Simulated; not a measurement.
# B6Cr2Th, PBE: a self-consistent calculation at fixed positions

Program: an electronic-structure code (development build), plane waves with its own PAW datasets. The cell is strained, with displaced atoms. It was generated, and needn't be a real material.

## Input

Lengths are in Å, energies in eV and positions fractional. Keys for the starting density, mixing and convergence are left out.

```yaml
crystal:
  lattice:
    - [-1.59815, 3.321492, 4.183677]
    - [3.17163, -0.017345, 0.004353]
    - [1.561951, 3.283015, -4.167024]
  atoms:
    - { symbol: B, position: [0.546144, 0.304654, 0.949485] }
    - { symbol: B, position: [0.059664, 0.314768, 0.455847] }
    - { symbol: B, position: [0.458058, 0.691632, 0.078916] }
    - { symbol: B, position: [0.941409, 0.720787, 0.545716] }
    - { symbol: Cr, position: [0.362483, 0.830021, 0.655375] }
    - { symbol: Cr, position: [0.666753, 0.148926, 0.345163] }
    - { symbol: Th, position: [0.011124, 0.00045, 0.006098] }
    - { symbol: B, position: [0.645945, 0.513199, 0.634059] }
    - { symbol: B, position: [0.338175, 0.488483, 0.354721] }
kpoints:
  mp_grid: { grid: [4, 6, 4], shift: [0.5, 0.0, 0.5] }
magnetization:
  spin_polarized: false
scf:
  occupations: { method: fermi_dirac }
  lower_state_search: "off"
hamiltonian:
  pseudopotentials: { kind: paw }
  xc: pbe
basis:
  ecutwfc: 420
```

## Result

- Free energy: -20929.5869 eV per cell, -2325.5097 eV per atom (its zero depends on the PAW datasets)
- Energy extrapolated to zero smearing: -20929.5266 eV per cell
- Valence electrons: 58
- k-points at the start of the run: 48
- Spin: not polarised

Electrons near each atom are the smooth valence density's integral over a sphere (radii in Å: B 1.15, Cr 1.40, Th 1.40). The spheres may overlap, only waves up to 11 Å⁻¹ are summed, and the values aren't ionic charges.

| Atom | Electrons |
|---|---|
| B 1 | 3.23 |
| B 2 | 3.39 |
| B 3 | 3.31 |
| B 4 | 3.31 |
| Cr 5 | 14.14 |
| Cr 6 | 14.29 |
| Th 7 | 8.76 |
| B 8 | 3.28 |
| B 9 | 3.38 |

Long-wave Fourier components of the smooth valence density, as the integral over the cell of the density times exp(-iG·r), in electrons:

| h k l | d, Å | Re | Im |
|---|---|---|---|
| 1 0 0 | 5.194 | -8.62 | 0.63 |
| 0 0 1 | 5.168 | -8.72 | -0.76 |
| 1 0 -1 | 4.178 | -3.68 | 0.32 |
| 1 0 1 | 3.302 | 17.2 | -2.11 |
| 0 1 0 | 2.968 | 9.19 | 0.77 |
| 1 -1 -1 | 2.962 | 10.1 | -2.11 |
| 1 -1 0 | 2.871 | -12.6 | 2.82 |
| 0 1 1 | 2.847 | -13.2 | -1.28 |
| 2 0 0 | 2.597 | -0.25 | 0.52 |
| 0 0 2 | 2.584 | -0.71 | -0.52 |
| 2 0 -1 | 2.571 | 17.5 | -3.21 |
| 1 0 -2 | 2.562 | 17.4 | -1.57 |
| 0 1 -1 | 2.367 | 9.21 | 0.19 |
| 2 -1 -1 | 2.366 | 7.48 | -1.39 |

This state isn't known to be the ground state. Spin polarisation was switched off, and a magnetic state may lie much lower.
